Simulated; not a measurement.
# Ta4Te8Co4C, LDA: a self-consistent calculation at fixed positions

Program: an electronic-structure code (development build), plane waves with its own PAW datasets. The cell is a crystal's, with a point defect. It was generated, and needn't be a real material.

## Input

Lengths are in Å, energies in eV and positions fractional. Keys for the starting density, mixing and convergence are left out.

```yaml
crystal:
  lattice:
    - [7.800661, 0.032499, 0.093009]
    - [0.024975, 6.245838, 0.031812]
    - [-3.282077, 0.021327, 6.688346]
  atoms:
    - { symbol: Ta, position: [0.508428, 0.486268, 0.209481] }
    - { symbol: Ta, position: [0.512326, 0.994197, 0.301154] }
    - { symbol: Ta, position: [0.514259, 0.514429, 0.795155] }
    - { symbol: Ta, position: [0.497991, 0.03568, 0.702989] }
    - { symbol: Te, position: [0.154564, 0.761322, 0.080025] }
    - { symbol: Te, position: [0.828179, 0.252122, 0.40923] }
    - { symbol: Te, position: [0.810863, 0.250209, 0.911875] }
    - { symbol: Te, position: [0.182984, 0.738098, 0.588141] }
    - { symbol: Te, position: [0.716851, 0.740915, 0.625374] }
    - { symbol: Te, position: [0.297293, 0.246906, 0.860124] }
    - { symbol: Te, position: [0.266221, 0.25132, 0.361674] }
    - { symbol: Te, position: [0.737352, 0.736018, 0.145394] }
    - { symbol: Co, position: [0.408522, 0.651038, 0.440736] }
    - { symbol: Co, position: [0.568294, 0.157273, 0.028996] }
    - { symbol: Co, position: [0.58786, 0.345387, 0.536678] }
    - { symbol: Co, position: [0.396888, 0.863264, 0.94353] }
    - { symbol: C, position: [0.980109, 0.007879, 0.184886] }
kpoints:
  mp_grid: { grid: [3, 3, 3], shift: [0.5, 0.0, 0.5] }
magnetization:
  spin_polarized: false
scf:
  occupations: { method: fermi_dirac }
  lower_state_search: "off"
hamiltonian:
  pseudopotentials: { kind: paw }
  xc: lda
basis:
  ecutwfc: 420
```

## Result

- Free energy: -113838.4227 eV per cell, -6696.3778 eV per atom (its zero depends on the PAW datasets)
- Energy extrapolated to zero smearing: -113838.2372 eV per cell
- Valence electrons: 252
- k-points at the start of the run: 14
- Spin: not polarised

Electrons near each atom are the smooth valence density's integral over a sphere (radii in Å: Ta 1.40, Te 1.40, Co 1.39, C 1.06). The spheres may overlap, only waves up to 11 Å⁻¹ are summed, and the values aren't ionic charges.

| Atom | Electrons |
|---|---|
| Ta 1 | 11.57 |
| Ta 2 | 11.49 |
| Ta 3 | 11.63 |
| Ta 4 | 11.66 |
| Te 5 | 14.17 |
| Te 6 | 14.26 |
| Te 7 | 14.38 |
| Te 8 | 14.27 |
| Te 9 | 14.47 |
| Te 10 | 14.89 |
| Te 11 | 14.38 |
| Te 12 | 14.33 |
| Co 13 | 17.60 |
| Co 14 | 18.18 |
| Co 15 | 17.67 |
| Co 16 | 17.39 |
| C 17 | 3.31 |

Long-wave Fourier components of the smooth valence density, as its integral over the cell times exp(-iG·r), in electrons:

| h k l | d, Å | Re | Im |
|---|---|---|---|
| 1 0 0 | 7.043 | -79.7 | 0.80 |
| 0 0 1 | 6.727 | -0.18 | -3.36 |
| 1 0 -1 | 6.440 | -0.13 | 6.61 |
| 0 1 0 | 6.245 | 2.12 | -3.78 |
| 1 1 0 | 4.701 | 23.0 | 2.74 |
| 1 -1 0 | 4.646 | -17.6 | -11.6 |
| 0 1 1 | 4.600 | 27.5 | -1.49 |
| 0 1 -1 | 4.554 | 23.5 | -1.36 |
| 1 1 -1 | 4.486 | -18.4 | 5.17 |
| 1 -1 -1 | 4.481 | -24.4 | -2.58 |
| 1 0 1 | 4.069 | 3.82 | -8.16 |
| 2 0 -1 | 3.880 | 4.70 | 7.48 |
| 1 0 -2 | 3.720 | -27.1 | 8.69 |
| 2 0 0 | 3.522 | -5.93 | 0.91 |

This state isn't known to be the ground state.
